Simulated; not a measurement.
# CaTe, a composed functional: a self-consistent calculation at fixed positions

Program: an electronic-structure code (development build), plane waves with its own PAW datasets. The cell is a known structure type with other elements put in, at an estimated volume. It was generated, and needn't be a real material.

## Input

Lengths are in Å, energies in eV and positions fractional. Keys for the starting density, mixing and convergence are left out.

```yaml
crystal:
  lattice:
    - [0.0, 3.214483, 3.214483]
    - [3.214483, 0.0, 3.214483]
    - [3.214483, 3.214483, 0.0]
  atoms:
    - { symbol: Ca, position: [0.0, 0.0, 0.0] }
    - { symbol: Te, position: [0.5, 0.5, 0.5] }
kpoints:
  mp_grid: { grid: [3, 3, 3], shift: [0, 0, 0] }
magnetization:
  spin_polarized: false
scf:
  occupations: { method: fermi_dirac }
hamiltonian:
  pseudopotentials: { kind: paw }
  xc:
    exchange: pbe
    correlation: pbe
    exx: { coeff: 0.173, omega: 0.169 }
basis:
  ecutwfc: 420
```

## Result

The hybrid ran on the mesh above. Its free energy and density were then corrected to a 5×5×5 mesh, by adding the change that a PBE run showed between the two meshes.

- Free energy: -8803.9500 eV per cell, -4401.9750 eV per atom (its zero depends on the PAW datasets)
- Valence electrons: 26
- k-points at the start of the run: 4
- Spin: not polarised

Electrons near each atom are the smooth valence density's integral over a sphere (radii in Å: Ca 1.40, Te 1.40). The spheres may overlap, only waves up to 11 Å⁻¹ are summed, and the values aren't ionic charges.

| Atom | Electrons |
|---|---|
| Ca 1 | 8.33 |
| Te 2 | 14.24 |

Long-wave Fourier components of the smooth valence density, as its integral over the cell times exp(-iG·r), in electrons:

| h k l | d, Å | Re | Im |
|---|---|---|---|
| 0 0 1 | 3.712 | -4.67 | 0.00 |
| 0 1 0 | 3.712 | -4.67 | 0.00 |
| 1 0 0 | 3.712 | -4.67 | 0.00 |
| 1 1 1 | 3.712 | -4.67 | 0.00 |
| 0 1 1 | 3.215 | 15.9 | 0.00 |
| 1 0 1 | 3.215 | 15.9 | 0.00 |
| 1 1 0 | 3.215 | 15.9 | 0.00 |
| 1 1 2 | 2.273 | 11.2 | 0.00 |
| 1 2 1 | 2.273 | 11.2 | 0.00 |
| 1 -1 0 | 2.273 | 11.2 | 0.00 |
| 2 1 1 | 2.273 | 11.2 | 0.00 |
| 0 1 -1 | 2.273 | 11.2 | 0.00 |
| 1 0 -1 | 2.273 | 11.2 | 0.00 |
| 1 2 2 | 1.938 | -2.22 | 0.00 |

This state isn't known to be the ground state.
